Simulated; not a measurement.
# O6Ag4, a composed functional: a self-consistent calculation at fixed positions

Program: an electronic-structure code (development build), plane waves with its own PAW datasets. The cell is strained, with displaced atoms. It was generated, and needn't be a real material.

## Input

Lengths are in Å, energies in eV and positions fractional. Keys for the starting density, mixing and convergence are left out.

```yaml
crystal:
  lattice:
    - [4.956191, 0.037119, 0.005656]
    - [0.037119, 4.916586, 0.007451]
    - [0.005656, 0.007451, 5.001649]
  atoms:
    - { symbol: O, position: [0.515121, 0.988435, 0.948889] }
    - { symbol: O, position: [0.503182, 0.023084, 0.536471] }
    - { symbol: O, position: [0.035759, 0.500495, 0.956702] }
    - { symbol: O, position: [0.521098, 0.474853, 0.96768] }
    - { symbol: O, position: [0.029846, 0.553045, 0.501992] }
    - { symbol: O, position: [0.045153, 0.006024, 0.484975] }
    - { symbol: Ag, position: [0.256123, 0.262913, 0.20467] }
    - { symbol: Ag, position: [0.275082, 0.783613, 0.726925] }
    - { symbol: Ag, position: [0.703838, 0.76482, 0.268305] }
    - { symbol: Ag, position: [0.727275, 0.239604, 0.760781] }
kpoints:
  mp_grid: { grid: [4, 4, 4], shift: [0.0, 0.5, 0.0] }
magnetization:
  spin_polarized: false
scf:
  occupations: { method: fermi_dirac, width: 0.0607 }
  lower_state_search: "off"
hamiltonian:
  pseudopotentials: { kind: paw }
  xc:
    exchange: { pbe: { weight: 1.0, kappa: 0.825, mu: 0.1647 } }
    correlation: pbe
basis:
  ecutwfc: 420
```

## Result

- Free energy: -33547.9080 eV per cell, -3354.7908 eV per atom (its zero depends on the PAW datasets)
- Energy extrapolated to zero smearing: -33547.8660 eV per cell
- Valence electrons: 112
- k-points at the start of the run: 32
- Spin: not polarised

Electrons near each atom are the smooth valence density's integral over a sphere (radii in Å: O 0.95, Ag 1.40). The spheres may overlap, only waves up to 11 Å⁻¹ are summed, and the values aren't ionic charges.

| Atom | Electrons |
|---|---|
| O 1 | 5.70 |
| O 2 | 5.69 |
| O 3 | 5.49 |
| O 4 | 5.63 |
| O 5 | 5.45 |
| O 6 | 5.51 |
| Ag 7 | 18.24 |
| Ag 8 | 18.83 |
| Ag 9 | 18.08 |
| Ag 10 | 18.82 |

Long-wave Fourier components of the smooth valence density, as its integral over the cell times exp(-iG·r), in electrons:

| h k l | d, Å | Re | Im |
|---|---|---|---|
| 0 0 1 | 5.002 | 1.02 | 5.40 |
| 1 0 0 | 4.956 | -10.3 | -2.98 |
| 0 1 0 | 4.916 | 4.78 | 0.03 |
| 1 0 1 | 3.524 | -9.18 | -2.66 |
| 1 1 0 | 3.517 | -10.1 | -0.22 |
| 1 0 -1 | 3.516 | -8.48 | 1.95 |
| 0 1 1 | 3.511 | -9.32 | -6.04 |
| 0 1 -1 | 3.501 | -11.5 | -12.7 |
| 1 -1 0 | 3.464 | -10.3 | 2.00 |
| 1 1 1 | 2.882 | -2.71 | 44.6 |
| 1 1 -1 | 2.872 | -3.23 | -42.2 |
| 1 -1 -1 | 2.849 | -3.05 | 51.5 |
| 1 -1 1 | 2.847 | 9.50 | -47.3 |
| 0 0 2 | 2.501 | -19.8 | -0.26 |

This state isn't known to be the ground state.
